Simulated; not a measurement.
# C2Cl6F5Si2, r2SCAN: a self-consistent calculation at fixed positions

Program: an electronic-structure code (development build), plane waves with its own PAW datasets. The cell is a crystal's, with a point defect. It was generated, and needn't be a real material.

## Input

Lengths are in Å, energies in eV and positions fractional. Keys for the starting density, mixing and convergence are left out.

```yaml
crystal:
  lattice:
    - [5.748227, 4.651197, -0.022466]
    - [5.761, -4.667048, 0.017318]
    - [0.29483, 0.025971, -6.074439]
  atoms:
    - { symbol: C, position: [0.340228, 0.341846, 0.237389] }
    - { symbol: C, position: [0.634537, 0.653486, 0.762081] }
    - { symbol: Cl, position: [0.308635, 0.954595, 0.184785] }
    - { symbol: Cl, position: [0.040915, 0.691921, 0.816642] }
    - { symbol: Cl, position: [0.713679, 0.043897, 0.810514] }
    - { symbol: Cl, position: [0.951427, 0.304062, 0.183319] }
    - { symbol: F, position: [0.373203, 0.394698, 0.017487] }
    - { symbol: F, position: [0.638111, 0.647019, 0.981635] }
    - { symbol: Cl, position: [0.155808, 0.185041, 0.624951] }
    - { symbol: Cl, position: [0.830757, 0.815601, 0.364436] }
    - { symbol: Si, position: [0.192782, 0.180348, 0.321082] }
    - { symbol: Si, position: [0.828187, 0.801566, 0.693874] }
    - { symbol: F, position: [0.534595, 0.281596, 0.321694] }
    - { symbol: F, position: [0.719425, 0.46917, 0.679212] }
    - { symbol: F, position: [0.279713, 0.526899, 0.322026] }
kpoints:
  mp_grid: { grid: [3, 3, 3], shift: [0.0, 0.5, 0.0] }
magnetization:
  spin_polarized: false
scf:
  occupations: { method: fermi_dirac }
  lower_state_search: "off"
hamiltonian:
  pseudopotentials: { kind: paw }
  xc: r2scan
basis:
  ecutwfc: 500
```

## Result

- Free energy: -12334.0363 eV per cell, -822.2691 eV per atom (its zero depends on the PAW datasets)
- Energy extrapolated to zero smearing: -12333.9685 eV per cell
- Valence electrons: 93
- k-points at the start of the run: 14
- Spin: not polarised

Electrons near each atom are the smooth valence density's integral over a sphere (radii in Å: C 1.06, Cl 1.28, F 0.96, Si 1.40). The spheres may overlap, only waves up to 11 Å⁻¹ are summed, and the values aren't ionic charges.

| Atom | Electrons |
|---|---|
| C 1 | 4.59 |
| C 2 | 4.43 |
| Cl 3 | 6.39 |
| Cl 4 | 6.49 |
| Cl 5 | 6.36 |
| Cl 6 | 6.31 |
| F 7 | 6.80 |
| F 8 | 6.85 |
| Cl 9 | 6.44 |
| Cl 10 | 6.34 |
| Si 11 | 5.23 |
| Si 12 | 5.11 |
| F 13 | 6.71 |
| F 14 | 6.73 |
| F 15 | 6.76 |

Long-wave Fourier components of the smooth valence density, as its integral over the cell times exp(-iG·r), in electrons:

| h k l | d, Å | Re | Im |
|---|---|---|---|
| 0 1 0 | 7.250 | -12.9 | -5.43 |
| 1 0 0 | 7.227 | -5.13 | 2.29 |
| 0 0 1 | 6.074 | 3.93 | -5.99 |
| 1 1 0 | 5.748 | -6.72 | 5.69 |
| 1 0 1 | 4.738 | -25.9 | 6.07 |
| 0 1 1 | 4.712 | -16.6 | 5.01 |
| 1 -1 0 | 4.659 | 21.1 | -4.31 |
| 0 1 -1 | 4.601 | 8.40 | 3.33 |
| 1 0 -1 | 4.566 | 12.9 | -6.06 |
| 1 1 1 | 4.281 | 8.01 | -3.30 |
| 1 1 -1 | 4.077 | -6.83 | -0.79 |
| 1 -1 1 | 3.712 | 4.85 | 4.01 |
| 1 -1 -1 | 3.682 | -3.01 | 3.05 |
| 0 2 0 | 3.625 | -3.93 | 2.15 |

This state isn't known to be the ground state.
